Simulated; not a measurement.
# H8Cl2N4Zn, PBE: a self-consistent calculation at fixed positions

Program: an electronic-structure code (development build), plane waves with its own PAW datasets. The cell is strained, with displaced atoms. It was generated, and needn't be a real material.

## Input

Lengths are in Å, energies in eV and positions fractional. Keys for the starting density, mixing and convergence are left out.

```yaml
crystal:
  lattice:
    - [4.221726, 3.85271, 0.160438]
    - [4.292697, -3.933269, 0.003276]
    - [0.974819, -0.088871, -3.794484]
  atoms:
    - { symbol: H, position: [0.313296, 0.001407, 0.468719] }
    - { symbol: H, position: [0.991764, 0.671231, 0.531674] }
    - { symbol: H, position: [0.673998, 0.012249, 0.509585] }
    - { symbol: H, position: [0.002044, 0.330878, 0.440949] }
    - { symbol: Cl, position: [0.275161, 0.27471, 0.992975] }
    - { symbol: Cl, position: [0.717676, 0.734586, 0.998615] }
    - { symbol: "N", position: [0.219352, 0.840488, 0.633916] }
    - { symbol: "N", position: [0.150511, 0.754353, 0.380819] }
    - { symbol: "N", position: [0.754888, 0.166999, 0.385216] }
    - { symbol: "N", position: [0.867408, 0.239199, 0.610741] }
    - { symbol: H, position: [0.382489, 0.743584, 0.66622] }
    - { symbol: H, position: [0.262354, 0.615278, 0.334643] }
    - { symbol: H, position: [0.618917, 0.257464, 0.338252] }
    - { symbol: H, position: [0.738417, 0.38924, 0.660145] }
    - { symbol: Zn, position: [0.986506, 0.997175, 0.968008] }
kpoints:
  mp_grid: { grid: [3, 3, 5], shift: [0.0, 0.0, 0.5] }
magnetization:
  spin_polarized: false
scf:
  occupations: { method: fermi_dirac }
  lower_state_search: "off"
hamiltonian:
  pseudopotentials: { kind: paw }
  xc: pbe
basis:
  ecutwfc: 420
```

## Result

- Free energy: -7143.1526 eV per cell, -476.2102 eV per atom (its zero depends on the PAW datasets)
- Energy extrapolated to zero smearing: -7143.1526 eV per cell
- Valence electrons: 54
- k-points at the start of the run: 23
- Spin: not polarised

Electrons near each atom are the smooth valence density's integral over a sphere (radii in Å: H 0.66, Cl 1.28, N 1.02, Zn 1.40). The spheres may overlap, only waves up to 11 Å⁻¹ are summed, and the values aren't ionic charges.

| Atom | Electrons |
|---|---|
| H 1 | 0.78 |
| H 2 | 0.84 |
| H 3 | 0.93 |
| H 4 | 0.92 |
| Cl 5 | 6.27 |
| Cl 6 | 6.30 |
| N 7 | 5.66 |
| N 8 | 5.72 |
| N 9 | 5.88 |
| N 10 | 5.71 |
| H 11 | 0.91 |
| H 12 | 0.97 |
| H 13 | 1.18 |
| H 14 | 0.80 |
| Zn 15 | 11.90 |

Long-wave Fourier components of the smooth valence density, as its integral over the cell times exp(-iG·r), in electrons:

| h k l | d, Å | Re | Im |
|---|---|---|---|
| 0 1 0 | 5.695 | 13.8 | 0.06 |
| 1 0 0 | 5.649 | 14.7 | 0.60 |
| 1 1 0 | 4.144 | 14.8 | 1.26 |
| 1 -1 0 | 3.890 | 3.77 | 0.83 |
| 0 0 1 | 3.810 | 3.35 | 2.06 |
| 0 1 1 | 3.484 | 4.57 | 2.81 |
| 1 0 1 | 3.362 | 4.08 | 2.61 |
| 1 1 1 | 3.194 | -1.47 | 2.43 |
| 1 0 -1 | 2.988 | 2.32 | -1.69 |
| 0 1 -1 | 2.923 | 4.63 | -1.26 |
| 0 2 0 | 2.848 | -8.08 | 0.42 |
| 2 0 0 | 2.825 | -6.19 | 0.22 |
| 1 -1 -1 | 2.780 | 22.8 | -1.47 |
| 1 -1 1 | 2.667 | 21.8 | 2.98 |

This state isn't known to be the ground state.
